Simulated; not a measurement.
# Zn5Br10, a composed functional: a self-consistent calculation at fixed positions

Program: an electronic-structure code (development build), plane waves with its own PAW datasets. The cell is a slab in vacuum. It was generated, and needn't be a real material.

## Input

Lengths are in Å, energies in eV and positions fractional. Keys for the starting density, mixing and convergence are left out.

```yaml
crystal:
  lattice:
    - [8.828943, 0.0, 0.0]
    - [-0.851142, -3.963809, 0.0]
    - [0.0, 0.0, 28.21562827]
  atoms:
    - { symbol: Zn, position: [0.124841, 0.849511, 0.32061268] }
    - { symbol: Zn, position: [0.429549, 0.547557, 0.41034363] }
    - { symbol: Zn, position: [0.67297, 0.150694, 0.50118021] }
    - { symbol: Zn, position: [0.947574, 0.826359, 0.58295466] }
    - { symbol: Zn, position: [0.245573, 0.563142, 0.67961148] }
    - { symbol: Br, position: [0.457227, 0.952598, 0.3477973] }
    - { symbol: Br, position: [0.736281, 0.720412, 0.42959944] }
    - { symbol: Br, position: [0.045055, 0.357071, 0.5186695] }
    - { symbol: Br, position: [0.265881, 0.016633, 0.61317845] }
    - { symbol: Br, position: [0.538349, 0.786351, 0.69874851] }
    - { symbol: Br, position: [0.807592, 0.733963, 0.30125149] }
    - { symbol: Br, position: [0.073532, 0.344694, 0.37732002] }
    - { symbol: Br, position: [0.367113, 0.980526, 0.47067242] }
    - { symbol: Br, position: [0.644424, 0.656588, 0.56036854] }
    - { symbol: Br, position: [0.904376, 0.383957, 0.65375845] }
kpoints:
  mp_grid: { grid: [2, 5, 1], shift: [0.0, 0.5, 0.0] }
magnetization:
  spin_polarized: false
scf:
  occupations: { method: fermi_dirac, width: 0.0327 }
  lower_state_search: "off"
hamiltonian:
  pseudopotentials: { kind: paw }
  xc:
    exchange: { pbe: { weight: 1.0, kappa: 1.067, mu: 0.1266 } }
    correlation: lda
efield:
  axis: 3
  dipole_correction: true
basis:
  ecutwfc: 420
```

## Result

- Free energy: -44288.6717 eV per cell, -2952.5781 eV per atom (its zero depends on the PAW datasets)
- Energy extrapolated to zero smearing: -44288.6704 eV per cell
- Valence electrons: 130
- k-points at the start of the run: 6
- Spin: not polarised

Electrons near each atom are the smooth valence density's integral over a sphere (radii in Å: Zn 1.40, Br 1.40). The spheres may overlap, only waves up to 11 Å⁻¹ are summed, and the values aren't ionic charges.

| Atom | Electrons |
|---|---|
| Zn 1 | 10.77 |
| Zn 2 | 10.95 |
| Zn 3 | 10.79 |
| Zn 4 | 10.76 |
| Zn 5 | 10.75 |
| Br 6 | 6.05 |
| Br 7 | 6.00 |
| Br 8 | 5.99 |
| Br 9 | 6.02 |
| Br 10 | 5.96 |
| Br 11 | 5.94 |
| Br 12 | 6.05 |
| Br 13 | 6.05 |
| Br 14 | 6.06 |
| Br 15 | 5.99 |

Long-wave Fourier components of the smooth valence density, as its integral over the cell times exp(-iG·r), in electrons:

| h k l | d, Å | Re | Im |
|---|---|---|---|
| 0 0 1 | 28.216 | -91.5 | -1.47 |
| 0 0 2 | 14.108 | 15.5 | 1.87 |
| 0 0 3 | 9.405 | 27.0 | -0.76 |
| 1 0 0 | 8.632 | 1.10 | -5.02 |
| 1 0 1 | 8.255 | 2.31 | -0.58 |
| 1 0 -1 | 8.255 | 0.51 | -2.20 |
| 1 0 2 | 7.363 | -3.34 | 3.09 |
| 1 0 -2 | 7.363 | -10.6 | 27.1 |
| 0 0 4 | 7.054 | -14.3 | -1.32 |
| 1 0 3 | 6.360 | 0.76 | 2.14 |
| 1 0 -3 | 6.360 | 20.4 | -48.9 |
| 0 0 5 | 5.643 | -14.0 | 3.24 |
| 1 0 4 | 5.462 | 1.83 | -7.81 |
| 1 0 -4 | 5.462 | -17.9 | 42.2 |

This state isn't known to be the ground state.
